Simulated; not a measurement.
# LuO2, B3LYP: a self-consistent calculation at fixed positions

Program: an electronic-structure code (development build), plane waves with its own PAW datasets. The system is an isolated atom, molecule or cluster in a periodic box.

## Input

Lengths are in Å, energies in eV and positions fractional. Keys for the starting density, mixing and convergence are left out.

```yaml
crystal:
  lattice:
    - [11.942404, 0.0, 0.0]
    - [0.0, 11.942404, 0.0]
    - [0.0, 0.0, 11.942404]
  atoms:
    - { symbol: Lu, position: [0.5, 0.5, 0.5] }
    - { symbol: O, position: [0.659035063, 0.5, 0.610327477] }
    - { symbol: O, position: [0.340964937, 0.5, 0.610327477] }
kpoints:
  mp_grid: { grid: [1, 1, 1], shift: [0, 0, 0] }
magnetization:
  spin_polarized: true
scf:
  occupations: { method: fermi_dirac }
hamiltonian:
  pseudopotentials: { kind: paw }
  xc: b3lyp
basis:
  ecutwfc: 420
```

## Result

- Free energy: -15877.4698 eV per cell, -5292.4899 eV per atom (its zero depends on the PAW datasets)
- Energy extrapolated to zero smearing: -15877.4694 eV per cell
- Valence electrons: 37
- k-points at the start of the run: 1
- Spin: collinear
- Total spin moment of the cell: about 1.0 μB

Electrons near each atom are the smooth valence density's integral over a sphere (radii in Å: Lu 1.40, O 0.95). The spheres may overlap, only waves up to 11 Å⁻¹ are summed, and the values aren't ionic charges. The spin moments are the program's own, from other spheres that don't overlap.

| Atom | Electrons | Spin moment, μB |
|---|---|---|
| Lu 1 | 22.64 | -0.11 |
| O 2 | 5.33 | 0.76 |
| O 3 | 5.33 | 0.76 |

Long-wave Fourier components of the smooth valence density, as its integral over the cell times exp(-iG·r), in electrons:

| h k l | d, Å | Re | Im |
|---|---|---|---|
| 0 0 1 | 11.942 | -33.1 | 8.19 |
| 0 1 0 | 11.942 | -36.0 | 0.00 |
| 1 0 0 | 11.942 | -30.2 | 0.00 |
| 0 1 1 | 8.445 | 32.3 | -7.95 |
| 0 1 -1 | 8.445 | 32.3 | 7.95 |
| 1 0 1 | 8.445 | 27.9 | -4.31 |
| 1 0 -1 | 8.445 | 27.9 | 4.31 |
| 1 1 0 | 8.445 | 29.5 | 0.00 |
| 1 -1 0 | 8.445 | 29.5 | 0.00 |
| 1 1 1 | 6.895 | -27.2 | 4.18 |
| 1 1 -1 | 6.895 | -27.2 | -4.18 |
| 1 -1 1 | 6.895 | -27.2 | 4.18 |
| 1 -1 -1 | 6.895 | -27.2 | -4.18 |
| 0 0 2 | 5.971 | 23.8 | -11.7 |

This state isn't known to be the ground state.
